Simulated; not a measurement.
# Ca3SnPt, PBE: a self-consistent calculation at fixed positions

Program: an electronic-structure code (development build), plane waves with its own PAW datasets. The cell is a known structure type with other elements put in, at an estimated volume. It was generated, and needn't be a real material.

## Input

Lengths are in Å, energies in eV and positions fractional. Keys for the starting density, mixing and convergence are left out.

```yaml
crystal:
  lattice:
    - [5.00569, 0.0, 0.0]
    - [0.0, 5.00569, 0.0]
    - [0.0, 0.0, 5.00569]
  atoms:
    - { symbol: Ca, position: [0.0, 0.5, 0.5] }
    - { symbol: Ca, position: [0.5, 0.0, 0.5] }
    - { symbol: Ca, position: [0.5, 0.5, 0.0] }
    - { symbol: Sn, position: [0.0, 0.0, 0.0] }
    - { symbol: Pt, position: [0.5, 0.5, 0.5] }
kpoints:
  mp_grid: { grid: [4, 4, 4], shift: [0.0, 0.0, 0.0] }
magnetization:
  spin_polarized: false
scf:
  occupations: { method: fermi_dirac }
  lower_state_search: "off"
hamiltonian:
  pseudopotentials: { kind: paw }
  xc: pbe
basis:
  ecutwfc: 420
```

## Result

- Free energy: -23999.0276 eV per cell, -4799.8055 eV per atom (its zero depends on the PAW datasets)
- Energy extrapolated to zero smearing: -23998.9795 eV per cell
- Valence electrons: 62
- k-points at the start of the run: 10
- Spin: not polarised

Electrons near each atom are the smooth valence density's integral over a sphere (radii in Å: Ca 1.40, Sn 1.40, Pt 1.40). The spheres may overlap, only waves up to 11 Å⁻¹ are summed, and the values aren't ionic charges.

| Atom | Electrons |
|---|---|
| Ca 1 | 8.78 |
| Ca 2 | 8.78 |
| Ca 3 | 8.78 |
| Sn 4 | 12.22 |
| Pt 5 | 17.48 |

Long-wave Fourier components of the smooth valence density, as its integral over the cell times exp(-iG·r), in electrons:

| h k l | d, Å | Re | Im |
|---|---|---|---|
| 0 0 1 | 5.006 | -11.4 | 0.00 |
| 0 1 0 | 5.006 | -11.4 | 0.00 |
| 1 0 0 | 5.006 | -11.4 | 0.00 |
| 0 1 1 | 3.540 | 15.5 | 0.00 |
| 0 1 -1 | 3.540 | 15.5 | 0.00 |
| 1 0 1 | 3.540 | 15.5 | 0.00 |
| 1 0 -1 | 3.540 | 15.5 | 0.00 |
| 1 1 0 | 3.540 | 15.5 | 0.00 |
| 1 -1 0 | 3.540 | 15.5 | 0.00 |
| 1 1 1 | 2.890 | 13.6 | 0.00 |
| 1 1 -1 | 2.890 | 13.6 | 0.00 |
| 1 -1 1 | 2.890 | 13.6 | 0.00 |
| 1 -1 -1 | 2.890 | 13.6 | 0.00 |
| 0 0 2 | 2.503 | 30.0 | 0.00 |

This state isn't known to be the ground state.
